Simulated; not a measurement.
# Co3B3As3, PBE: a self-consistent calculation at fixed positions

Program: an electronic-structure code (development build), plane waves with its own PAW datasets. The cell is a known structure type with other elements put in, at an estimated volume. It was generated, and needn't be a real material.

## Input

Lengths are in Å, energies in eV and positions fractional. Keys for the starting density, mixing and convergence are left out.

```yaml
crystal:
  lattice:
    - [6.096806, 0.0, 0.0]
    - [-3.048403, 5.27999, 0.0]
    - [0.0, 0.0, 3.38176]
  atoms:
    - { symbol: Co, position: [0.594, 0.0, 0.5] }
    - { symbol: Co, position: [0.406, 0.406, 0.5] }
    - { symbol: Co, position: [0.0, 0.594, 0.5] }
    - { symbol: B, position: [0.257, 0.0, 0.0] }
    - { symbol: B, position: [0.743, 0.743, 0.0] }
    - { symbol: B, position: [0.0, 0.257, 0.0] }
    - { symbol: As, position: [0.0, 0.0, 0.5] }
    - { symbol: As, position: [0.3333, 0.6667, 0.0] }
    - { symbol: As, position: [0.6667, 0.3333, 0.0] }
kpoints:
  mp_grid: { grid: [4, 4, 5], shift: [0.0, 0.0, 0.0] }
magnetization:
  spin_polarized: false
scf:
  occupations: { method: methfessel_paxton, width: 0.0118 }
  lower_state_search: "off"
hamiltonian:
  pseudopotentials: { kind: paw }
  xc: pbe
basis:
  ecutwfc: 420
```

## Result

- Free energy: -30405.8514 eV per cell, -3378.4279 eV per atom (its zero depends on the PAW datasets)
- Energy extrapolated to zero smearing: -30405.8513 eV per cell
- Valence electrons: 105
- k-points at the start of the run: 21
- Spin: not polarised

Electrons near each atom are the smooth valence density's integral over a sphere (radii in Å: Co 1.39, B 1.15, As 1.40). The spheres may overlap, only waves up to 11 Å⁻¹ are summed, and the values aren't ionic charges.

| Atom | Electrons |
|---|---|
| Co 1 | 16.70 |
| Co 2 | 16.70 |
| Co 3 | 16.70 |
| B 4 | 2.54 |
| B 5 | 2.54 |
| B 6 | 2.54 |
| As 7 | 14.46 |
| As 8 | 14.47 |
| As 9 | 14.47 |

Long-wave Fourier components of the smooth valence density, as its integral over the cell times exp(-iG·r), in electrons:

| h k l | d, Å | Re | Im |
|---|---|---|---|
| 1 0 0 | 5.280 | -7.99 | 0.00 |
| 0 1 0 | 5.280 | -7.99 | 0.00 |
| 1 -1 0 | 5.280 | -8.00 | 0.00 |
| 0 0 1 | 3.382 | -24.7 | 0.00 |
| 1 1 0 | 3.048 | 12.6 | 23.2 |
| 2 -1 0 | 3.048 | 12.6 | -23.2 |
| 1 -2 0 | 3.048 | 12.6 | 23.2 |
| 0 1 1 | 2.848 | -10.1 | 0.00 |
| 0 1 -1 | 2.848 | -10.1 | 0.00 |
| 1 0 1 | 2.848 | -10.1 | 0.00 |
| 1 0 -1 | 2.848 | -10.1 | 0.00 |
| 1 -1 1 | 2.848 | -10.1 | 0.00 |
| 1 -1 -1 | 2.848 | -10.1 | 0.00 |
| 2 0 0 | 2.640 | 19.6 | 0.00 |

This state isn't known to be the ground state.
